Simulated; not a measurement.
# RuY, r2SCAN: a self-consistent calculation at fixed positions

Program: an electronic-structure code (development build), plane waves with its own PAW datasets. The cell is a known structure type with other elements put in, then strained and with its atoms displaced. It was generated, and needn't be a real material.

## Input

Lengths are in Å, energies in eV and positions fractional. Keys for the starting density, mixing and convergence are left out.

```yaml
crystal:
  lattice:
    - [3.570735, 0.013264, 0.011718]
    - [0.013264, 3.586344, 0.02063]
    - [0.011718, 0.02063, 3.583094]
  atoms:
    - { symbol: Ru, position: [0.505161, 0.450994, 0.53438] }
    - { symbol: "Y", position: [0.031637, 0.051434, 0.946495] }
kpoints:
  mp_grid: { grid: [5, 5, 5], shift: [0.5, 0.0, 0.0] }
magnetization:
  spin_polarized: false
scf:
  occupations: { method: gaussian, width: 0.0559 }
  lower_state_search: "off"
hamiltonian:
  pseudopotentials: { kind: paw }
  xc: r2scan
basis:
  ecutwfc: 500
```

## Result

- Free energy: -9750.3084 eV per cell, -4875.1542 eV per atom (its zero depends on the PAW datasets)
- Energy extrapolated to zero smearing: -9750.3060 eV per cell
- Valence electrons: 27
- k-points at the start of the run: 63
- Spin: not polarised

Electrons near each atom are the smooth valence density's integral over a sphere (radii in Å: Ru 1.40, Y 1.40). The spheres may overlap, only waves up to 11 Å⁻¹ are summed, and the values aren't ionic charges.

| Atom | Electrons |
|---|---|
| Ru 1 | 15.01 |
| Y 2 | 8.97 |

Long-wave Fourier components of the smooth valence density, as its integral over the cell times exp(-iG·r), in electrons:

| h k l | d, Å | Re | Im |
|---|---|---|---|
| 0 1 0 | 3.586 | -4.68 | -5.46 |
| 0 0 1 | 3.583 | -4.98 | 4.53 |
| 1 0 0 | 3.571 | -5.02 | -0.89 |
| 0 1 1 | 2.549 | 12.4 | 0.81 |
| 1 1 0 | 2.540 | 11.5 | 0.13 |
| 1 0 1 | 2.537 | 12.0 | -1.43 |
| 1 -1 0 | 2.521 | 11.7 | -2.18 |
| 1 0 -1 | 2.521 | 11.5 | -0.63 |
| 0 1 -1 | 2.520 | 10.2 | 1.50 |
| 1 1 1 | 2.084 | -3.10 | -0.94 |
| 1 -1 -1 | 2.065 | -3.04 | 0.12 |
| 1 1 -1 | 2.060 | -3.29 | -5.14 |
| 1 -1 1 | 2.058 | -2.39 | 4.53 |
| 0 2 0 | 1.793 | 5.60 | 1.38 |

This state isn't known to be the ground state.
